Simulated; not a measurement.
# H2, a composed functional: a self-consistent calculation at fixed positions

Program: an electronic-structure code (development build), plane waves with its own PAW datasets. The cell is a crystal's, with a point defect. It was generated, and needn't be a real material.

## Input

Lengths are in Å, energies in eV and positions fractional. Keys for the starting density, mixing and convergence are left out.

```yaml
crystal:
  lattice:
    - [0.000285, 2.514317, 2.521586]
    - [2.566725, 0.006472, 2.515398]
    - [2.575264, 2.516669, -0.002067]
  atoms:
    - { symbol: H, position: [0.170211, 0.344063, 0.243069] }
    - { symbol: H, position: [0.793488, 0.780117, 0.781692] }
kpoints:
  mp_grid: { grid: [6, 6, 6], shift: [0.5, 0.5, 0.0] }
magnetization:
  spin_polarized: false
scf:
  occupations: { method: gaussian, width: 0.1467 }
  lower_state_search: "off"
hamiltonian:
  pseudopotentials: { kind: paw }
  xc: { exchange: r2scan, correlation: pbesol }
basis:
  ecutwfc: 500
```

## Result

- Free energy: -27.3197 eV per cell, -13.6599 eV per atom (its zero depends on the PAW datasets)
- Energy extrapolated to zero smearing: -27.3187 eV per cell
- Valence electrons: 2
- k-points at the start of the run: 108
- Spin: not polarised

Electrons near each atom are the smooth valence density's integral over a sphere (radii in Å: H 0.66). The spheres may overlap, only waves up to 11 Å⁻¹ are summed, and the values aren't ionic charges.

| Atom | Electrons |
|---|---|
| H 1 | 0.38 |
| H 2 | 0.38 |

Long-wave Fourier components of the smooth valence density, as its integral over the cell times exp(-iG·r), in electrons:

| h k l | d, Å | Re | Im |
|---|---|---|---|
| 0 0 1 | 2.931 | 0.19 | -0.01 |
| 1 1 1 | 2.928 | -0.36 | 0.13 |
| 1 0 0 | 2.927 | 0.47 | 0.05 |
| 0 1 0 | 2.918 | -0.25 | 0.10 |
| 0 1 1 | 2.571 | -0.76 | 0.38 |
| 1 1 0 | 2.519 | -0.77 | 0.22 |
| 1 0 1 | 2.512 | -0.62 | -0.02 |
| 1 0 -1 | 1.802 | 0.43 | 0.08 |
| 1 1 2 | 1.800 | 0.35 | -0.16 |
| 1 2 1 | 1.796 | 0.33 | -0.31 |
| 1 -1 0 | 1.794 | 0.30 | 0.17 |
| 2 1 1 | 1.780 | 0.29 | -0.07 |
| 0 1 -1 | 1.778 | 0.37 | -0.12 |
| 0 1 2 | 1.547 | -0.02 | 0.01 |

This state isn't known to be the ground state.
